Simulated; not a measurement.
# Ca2Hf, PBE: a self-consistent calculation at fixed positions

Program: an electronic-structure code (development build), plane waves with its own PAW datasets. The cell is a known structure type with other elements put in, at an estimated volume. It was generated, and needn't be a real material.

## Input

Lengths are in Å, energies in eV and positions fractional. Keys for the starting density, mixing and convergence are left out.

```yaml
crystal:
  lattice:
    - [-2.253611, 2.253611, 2.825761]
    - [2.253611, -2.253611, 2.825761]
    - [2.253611, 2.253611, -2.825761]
  atoms:
    - { symbol: Ca, position: [0.75, 0.25, 0.5] }
    - { symbol: Ca, position: [0.25, 0.75, 0.5] }
    - { symbol: Hf, position: [0.0, 0.0, 0.0] }
kpoints:
  mp_grid: { grid: [5, 5, 6], shift: [0.0, 0.0, 0.0] }
magnetization:
  spin_polarized: false
scf:
  occupations: { method: fermi_dirac, width: 0.1181 }
  lower_state_search: "off"
hamiltonian:
  pseudopotentials: { kind: paw }
  xc: pbe
basis:
  ecutwfc: 420
```

## Result

- Free energy: -19346.3346 eV per cell, -6448.7782 eV per atom (its zero depends on the PAW datasets)
- Energy extrapolated to zero smearing: -19346.2333 eV per cell
- Valence electrons: 46
- k-points at the start of the run: 48
- Spin: not polarised

Electrons near each atom are the smooth valence density's integral over a sphere (radii in Å: Ca 1.40, Hf 1.40). The spheres may overlap, only waves up to 11 Å⁻¹ are summed, and the values aren't ionic charges.

| Atom | Electrons |
|---|---|
| Ca 1 | 9.21 |
| Ca 2 | 9.21 |
| Hf 3 | 24.60 |

Long-wave Fourier components of the smooth valence density, as its integral over the cell times exp(-iG·r), in electrons:

| h k l | d, Å | Re | Im |
|---|---|---|---|
| 0 1 0 | 3.524 | 19.1 | 0.00 |
| 0 1 -1 | 3.524 | 19.1 | 0.00 |
| 1 0 0 | 3.524 | 19.1 | 0.00 |
| 1 0 -1 | 3.524 | 19.1 | 0.00 |
| 1 -1 0 | 3.187 | 6.26 | 0.00 |
| 0 0 1 | 3.187 | 6.27 | 0.00 |
| 1 1 -1 | 2.826 | 6.10 | 0.00 |
| 1 -1 -1 | 2.254 | 22.2 | 0.00 |
| 1 -1 1 | 2.254 | 22.2 | 0.00 |
| 0 2 -1 | 2.114 | 20.8 | 0.00 |
| 1 1 0 | 2.114 | 20.8 | 0.00 |
| 1 1 -2 | 2.114 | 20.8 | 0.00 |
| 2 0 -1 | 2.114 | 20.8 | 0.00 |
| 0 1 1 | 1.899 | 11.3 | 0.00 |

This state isn't known to be the ground state.
